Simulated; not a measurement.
# Rh6As4Mg, a composed functional: a self-consistent calculation at fixed positions

Program: an electronic-structure code (development build), plane waves with its own PAW datasets. The cell is a known structure type with other elements put in, then strained and with its atoms displaced. It was generated, and needn't be a real material.

## Input

Lengths are in Å, energies in eV and positions fractional. Keys for the starting density, mixing and convergence are left out.

```yaml
crystal:
  lattice:
    - [3.585923, 6.068824, -0.082273]
    - [-3.417863, 5.971794, -0.02145]
    - [-0.03045, -0.029981, 3.453303]
  atoms:
    - { symbol: Rh, position: [0.184119, 0.612046, 0.50765] }
    - { symbol: Rh, position: [0.611448, 0.192108, 0.51236] }
    - { symbol: Rh, position: [0.177024, 0.185408, 0.478621] }
    - { symbol: Rh, position: [0.536693, 0.908071, 0.005337] }
    - { symbol: Rh, position: [0.930366, 0.533563, 0.014971] }
    - { symbol: Rh, position: [0.530498, 0.512352, 0.987788] }
    - { symbol: As, position: [0.339094, 0.338489, 0.00588] }
    - { symbol: Mg, position: [0.000506, 0.993802, 0.939819] }
    - { symbol: As, position: [0.805761, 0.362252, 0.50801] }
    - { symbol: As, position: [0.36393, 0.816746, 0.541435] }
    - { symbol: As, position: [0.82811, 0.806607, 0.508959] }
kpoints:
  mp_grid: { grid: [3, 3, 5], shift: [0.5, 0.5, 0.5] }
magnetization:
  spin_polarized: false
scf:
  occupations: { method: fermi_dirac }
  lower_state_search: "off"
hamiltonian:
  pseudopotentials: { kind: paw }
  xc: { exchange: { rpw86: 0.56, pbe: 0.44 }, correlation: vwn5 }
basis:
  ecutwfc: 420
```

## Result

- Free energy: -60453.2176 eV per cell, -5495.7471 eV per atom (its zero depends on the PAW datasets)
- Energy extrapolated to zero smearing: -60453.1467 eV per cell
- Valence electrons: 172
- k-points at the start of the run: 23
- Spin: not polarised

Electrons near each atom are the smooth valence density's integral over a sphere (radii in Å: Rh 1.40, As 1.40, Mg 1.40). The spheres may overlap, only waves up to 11 Å⁻¹ are summed, and the values aren't ionic charges.

| Atom | Electrons |
|---|---|
| Rh 1 | 17.07 |
| Rh 2 | 17.04 |
| Rh 3 | 16.87 |
| Rh 4 | 16.80 |
| Rh 5 | 16.85 |
| Rh 6 | 17.03 |
| As 7 | 15.21 |
| Mg 8 | 9.19 |
| As 9 | 15.10 |
| As 10 | 15.13 |
| As 11 | 15.12 |

Long-wave Fourier components of the smooth valence density, as its integral over the cell times exp(-iG·r), in electrons:

| h k l | d, Å | Re | Im |
|---|---|---|---|
| 1 0 0 | 6.125 | -10.7 | -1.98 |
| 1 1 0 | 6.018 | -8.38 | 3.20 |
| 0 1 0 | 5.980 | -13.9 | -2.03 |
| 2 1 0 | 3.523 | -10.5 | -0.98 |
| 1 -1 0 | 3.501 | -6.72 | -2.36 |
| 0 0 1 | 3.453 | -14.5 | 5.72 |
| 1 2 0 | 3.440 | -7.65 | -10.3 |
| 2 0 0 | 3.063 | 2.57 | 6.02 |
| 1 0 -1 | 3.038 | -12.7 | 2.99 |
| 1 1 -1 | 3.017 | -10.4 | -9.30 |
| 2 2 0 | 3.009 | -4.03 | -4.29 |
| 0 1 1 | 2.998 | -15.3 | 5.87 |
| 0 2 0 | 2.990 | -2.33 | 11.6 |
| 0 1 -1 | 2.982 | -8.31 | -0.10 |

This state isn't known to be the ground state.
